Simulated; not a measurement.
# Br2Ge2S2, PBE: a self-consistent calculation at fixed positions

Program: an electronic-structure code (development build), plane waves with its own PAW datasets. The cell is a known structure type with other elements put in, at an estimated volume. It was generated, and needn't be a real material.

## Input

Lengths are in Å, energies in eV and positions fractional. Keys for the starting density, mixing and convergence are left out.

```yaml
crystal:
  lattice:
    - [4.254843, 0.0, 0.0]
    - [0.0, 4.254843, 0.0]
    - [0.0, 0.0, 8.077824]
  atoms:
    - { symbol: Br, position: [0.75, 0.25, 0.0] }
    - { symbol: Br, position: [0.25, 0.75, 0.0] }
    - { symbol: Ge, position: [0.25, 0.25, 0.237] }
    - { symbol: Ge, position: [0.75, 0.75, 0.763] }
    - { symbol: S, position: [0.25, 0.25, 0.652] }
    - { symbol: S, position: [0.75, 0.75, 0.348] }
kpoints:
  mp_grid: { grid: [4, 4, 3], shift: [0.0, 0.0, 0.5] }
magnetization:
  spin_polarized: false
scf:
  occupations: { method: fermi_dirac }
  lower_state_search: "off"
hamiltonian:
  pseudopotentials: { kind: paw }
  xc: pbe
basis:
  ecutwfc: 420
```

## Result

- Free energy: -15957.5594 eV per cell, -2659.5932 eV per atom (its zero depends on the PAW datasets)
- Energy extrapolated to zero smearing: -15957.4264 eV per cell
- Valence electrons: 54
- k-points at the start of the run: 12
- Spin: not polarised

Electrons near each atom are the smooth valence density's integral over a sphere (radii in Å: Br 1.40, Ge 1.40, S 1.32). The spheres may overlap, only waves up to 11 Å⁻¹ are summed, and the values aren't ionic charges.

| Atom | Electrons |
|---|---|
| Br 1 | 6.05 |
| Br 2 | 6.05 |
| Ge 3 | 12.29 |
| Ge 4 | 12.29 |
| S 5 | 4.94 |
| S 6 | 4.94 |

Long-wave Fourier components of the smooth valence density, as its integral over the cell times exp(-iG·r), in electrons:

| h k l | d, Å | Re | Im |
|---|---|---|---|
| 0 0 1 | 8.078 | 8.17 | 0.00 |
| 0 0 2 | 4.039 | -15.6 | 0.00 |
| 0 1 1 | 3.764 | -15.3 | 0.00 |
| 0 1 -1 | 3.764 | 15.3 | 0.00 |
| 1 0 1 | 3.764 | -15.3 | 0.00 |
| 1 0 -1 | 3.764 | 15.3 | 0.00 |
| 1 1 0 | 3.009 | -18.4 | 0.00 |
| 1 -1 0 | 3.009 | 18.4 | 0.00 |
| 0 1 2 | 2.929 | -7.71 | 0.00 |
| 0 1 -2 | 2.929 | 7.71 | 0.00 |
| 1 0 2 | 2.929 | -7.71 | 0.00 |
| 1 0 -2 | 2.929 | 7.71 | 0.00 |
| 1 1 1 | 2.819 | 6.07 | 0.00 |
| 1 1 -1 | 2.819 | 6.07 | 0.00 |

This state isn't known to be the ground state.
